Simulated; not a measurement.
# Co3YbB2, PBE: a self-consistent calculation at fixed positions

Program: an electronic-structure code (development build), plane waves with its own PAW datasets. The cell matches entry 1510630 of the Crystallography Open Database, at 1.040 times its volume per atom.

## Input

Lengths are in Å, energies in eV and positions fractional. Keys for the starting density, mixing and convergence are left out.

```yaml
crystal:
  lattice:
    - [5.050157, 0.0, 0.0]
    - [-2.525078, 4.373567, 0.0]
    - [0.0, 0.0, 3.059473]
  atoms:
    - { symbol: Co, position: [0.5, 0.0, 0.5] }
    - { symbol: Co, position: [0.5, 0.5, 0.5] }
    - { symbol: Co, position: [0.0, 0.5, 0.5] }
    - { symbol: Yb, position: [0.0, 0.0, 0.0] }
    - { symbol: B, position: [0.3333, 0.6667, 0.0] }
    - { symbol: B, position: [0.6666, 0.3333, 0.0] }
kpoints:
  mp_grid: { grid: [4, 4, 6], shift: [0.0, 0.0, 0.5] }
magnetization:
  spin_polarized: false
scf:
  occupations: { method: fermi_dirac }
  lower_state_search: "off"
hamiltonian:
  pseudopotentials: { kind: paw }
  xc: pbe
basis:
  ecutwfc: 420
```

## Result

- Free energy: -29487.6387 eV per cell, -4914.6064 eV per atom (its zero depends on the PAW datasets)
- Energy extrapolated to zero smearing: -29487.5054 eV per cell
- Valence electrons: 81
- k-points at the start of the run: 21
- Spin: not polarised

Electrons near each atom are the smooth valence density's integral over a sphere (radii in Å: Co 1.39, Yb 1.40, B 1.15). The spheres may overlap, only waves up to 11 Å⁻¹ are summed, and the values aren't ionic charges.

| Atom | Electrons |
|---|---|
| Co 1 | 17.23 |
| Co 2 | 17.23 |
| Co 3 | 17.23 |
| Yb 4 | 22.10 |
| B 5 | 2.91 |
| B 6 | 2.91 |

Long-wave Fourier components of the smooth valence density, as its integral over the cell times exp(-iG·r), in electrons:

| h k l | d, Å | Re | Im |
|---|---|---|---|
| 0 1 0 | 4.374 | 2.92 | 0.00 |
| 1 0 0 | 4.374 | 2.92 | 0.00 |
| 1 -1 0 | 4.374 | 2.92 | 0.00 |
| 0 0 1 | 3.059 | -18.8 | 0.00 |
| 1 1 0 | 2.525 | 5.05 | 0.00 |
| 1 -2 0 | 2.525 | 5.05 | 0.00 |
| 2 -1 0 | 2.525 | 5.05 | 0.00 |
| 0 1 1 | 2.507 | 24.9 | 0.00 |
| 0 1 -1 | 2.507 | 24.9 | 0.00 |
| 1 0 1 | 2.507 | 24.9 | 0.00 |
| 1 0 -1 | 2.507 | 24.9 | 0.00 |
| 1 -1 1 | 2.507 | 24.9 | 0.00 |
| 1 -1 -1 | 2.507 | 24.9 | 0.00 |
| 0 2 0 | 2.187 | 43.0 | 0.00 |

This state isn't known to be the ground state.
